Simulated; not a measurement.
# Co4Pr4Al2, r2SCAN: a self-consistent calculation at fixed positions

Program: an electronic-structure code (development build), plane waves with its own PAW datasets. The cell is strained, with displaced atoms. It was generated, and needn't be a real material.

## Input

Lengths are in Å, energies in eV and positions fractional. Keys for the starting density, mixing and convergence are left out.

```yaml
crystal:
  lattice:
    - [-0.000169, 5.29242, 0.10655]
    - [6.072282, -2.562849, 4.129667]
    - [2.078341, 2.562597, -4.207275]
  atoms:
    - { symbol: Co, position: [0.733691, 0.263344, 0.207088] }
    - { symbol: Co, position: [0.688668, 0.760825, 0.762083] }
    - { symbol: Co, position: [0.269005, 0.216448, 0.194863] }
    - { symbol: Co, position: [0.263169, 0.755588, 0.746606] }
    - { symbol: Pr, position: [0.295255, 0.418411, 0.84176] }
    - { symbol: Pr, position: [0.297487, 0.89002, 0.290794] }
    - { symbol: Pr, position: [0.70133, 0.098754, 0.698879] }
    - { symbol: Pr, position: [0.738854, 0.614588, 0.175422] }
    - { symbol: Al, position: [0.969185, 0.972259, 0.992472] }
    - { symbol: Al, position: [0.007155, 0.519381, 0.49559] }
kpoints:
  mp_grid: { grid: [4, 3, 4], shift: [0.0, 0.5, 0.5] }
magnetization:
  spin_polarized: false
scf:
  occupations: { method: cold, width: 0.2265 }
  lower_state_search: standard
hamiltonian:
  pseudopotentials: { kind: paw }
  xc: r2scan
basis:
  ecutwfc: 500
```

## Result

- Free energy: -49397.9210 eV per cell, -4939.7921 eV per atom (its zero depends on the PAW datasets)
- Energy extrapolated to zero smearing: -49397.8415 eV per cell
- Valence electrons: 126
- k-points at the start of the run: 24
- Spin: not polarised

Electrons near each atom are the smooth valence density's integral over a sphere (radii in Å: Co 1.39, Pr 1.40, Al 1.40). The spheres may overlap, only waves up to 11 Å⁻¹ are summed, and the values aren't ionic charges.

| Atom | Electrons |
|---|---|
| Co 1 | 16.76 |
| Co 2 | 17.03 |
| Co 3 | 16.81 |
| Co 4 | 17.04 |
| Pr 5 | 10.55 |
| Pr 6 | 10.60 |
| Pr 7 | 10.58 |
| Pr 8 | 10.61 |
| Al 9 | 2.51 |
| Al 10 | 2.29 |

Long-wave Fourier components of the smooth valence density, as the integral over the cell of the density times exp(-iG·r), in electrons:

| h k l | d, Å | Re | Im |
|---|---|---|---|
| 0 1 0 | 7.291 | 3.23 | 3.58 |
| 0 0 1 | 4.686 | 13.8 | 0.71 |
| 1 0 0 | 4.570 | -15.2 | -0.45 |
| 1 -1 1 | 4.409 | -18.8 | -2.04 |
| 1 -1 0 | 4.338 | -3.81 | -0.04 |
| 1 0 1 | 4.269 | -1.26 | -5.51 |
| 0 1 -1 | 4.238 | 31.7 | -7.09 |
| 0 1 1 | 3.700 | -44.5 | -7.48 |
| 0 2 0 | 3.645 | -43.5 | -1.11 |
| 1 1 0 | 3.530 | -0.39 | -4.91 |
| 1 -2 1 | 3.417 | 0.00 | -4.58 |
| 1 1 1 | 3.229 | -20.2 | 2.15 |
| 1 -2 0 | 3.227 | -5.88 | 0.00 |
| 0 2 -1 | 3.109 | -2.88 | -0.66 |

This state isn't known to be the ground state. Spin polarisation was switched off, and a magnetic state may lie much lower.
